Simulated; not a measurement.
# F8Sc2Li2, a composed functional: a self-consistent calculation at fixed positions

Program: an electronic-structure code (development build), plane waves with its own PAW datasets. The cell is strained, with displaced atoms. It was generated, and needn't be a real material.

## Input

Lengths are in Å, energies in eV and positions fractional. Keys for the starting density, mixing and convergence are left out.

```yaml
crystal:
  lattice:
    - [0.087413, 4.987026, -0.066627]
    - [4.903287, 0.087413, 0.020283]
    - [2.474835, 2.604607, -5.013405]
  atoms:
    - { symbol: F, position: [0.13233, 0.297521, 0.941605] }
    - { symbol: F, position: [0.816604, 0.953629, 0.407067] }
    - { symbol: F, position: [0.426798, 0.788488, 0.93389] }
    - { symbol: F, position: [0.280149, 0.625862, 0.438354] }
    - { symbol: F, position: [0.874421, 0.651888, 0.107405] }
    - { symbol: F, position: [0.114504, 0.020379, 0.646717] }
    - { symbol: F, position: [0.518627, 0.252358, 0.08998] }
    - { symbol: F, position: [0.726098, 0.384383, 0.598071] }
    - { symbol: Sc, position: [0.872053, 0.661039, 0.723118] }
    - { symbol: Sc, position: [0.096746, 0.316491, 0.257744] }
    - { symbol: Li, position: [0.29996, 0.078731, 0.789615] }
    - { symbol: Li, position: [0.65306, 0.840057, 0.242172] }
kpoints:
  mp_grid: { grid: [4, 4, 4], shift: [0.0, 0.0, 0.5] }
magnetization:
  spin_polarized: false
scf:
  occupations: { method: gaussian, width: 0.1536 }
  lower_state_search: "off"
hamiltonian:
  pseudopotentials: { kind: paw }
  xc: { exchange: r2scan, correlation: pbe }
basis:
  ecutwfc: 500
```

## Result

- Free energy: -11191.0368 eV per cell, -932.5864 eV per atom (its zero depends on the PAW datasets)
- Energy extrapolated to zero smearing: -11191.0368 eV per cell
- Valence electrons: 84
- k-points at the start of the run: 32
- Spin: not polarised

Electrons near each atom are the smooth valence density's integral over a sphere (radii in Å: F 0.96, Sc 1.40, Li 1.40). The spheres may overlap, only waves up to 11 Å⁻¹ are summed, and the values aren't ionic charges.

| Atom | Electrons |
|---|---|
| F 1 | 6.84 |
| F 2 | 6.86 |
| F 3 | 6.80 |
| F 4 | 6.78 |
| F 5 | 6.84 |
| F 6 | 6.84 |
| F 7 | 6.80 |
| F 8 | 6.78 |
| Sc 9 | 9.78 |
| Sc 10 | 10.10 |
| Li 11 | 6.15 |
| Li 12 | 5.29 |

Long-wave Fourier components of the smooth valence density, as its integral over the cell times exp(-iG·r), in electrons:

| h k l | d, Å | Re | Im |
|---|---|---|---|
| 0 0 1 | 4.989 | 0.86 | 0.13 |
| 1 0 1 | 4.507 | -7.44 | -4.08 |
| 0 1 0 | 4.415 | -5.28 | 0.56 |
| 1 0 0 | 4.411 | 11.9 | 0.21 |
| 0 1 1 | 4.383 | -8.25 | -1.31 |
| 1 1 1 | 3.558 | -4.70 | 0.67 |
| 1 -1 0 | 3.434 | 5.82 | -1.05 |
| 1 1 2 | 2.914 | 12.2 | 4.12 |
| 1 1 0 | 2.879 | -9.55 | -3.78 |
| 1 -1 1 | 2.862 | 13.4 | -1.99 |
| 1 0 2 | 2.802 | 1.91 | -6.16 |
| 1 -1 -1 | 2.796 | -15.0 | -2.50 |
| 0 1 -1 | 2.764 | 0.99 | -5.69 |
| 0 1 2 | 2.741 | -7.83 | 5.76 |

This state isn't known to be the ground state.
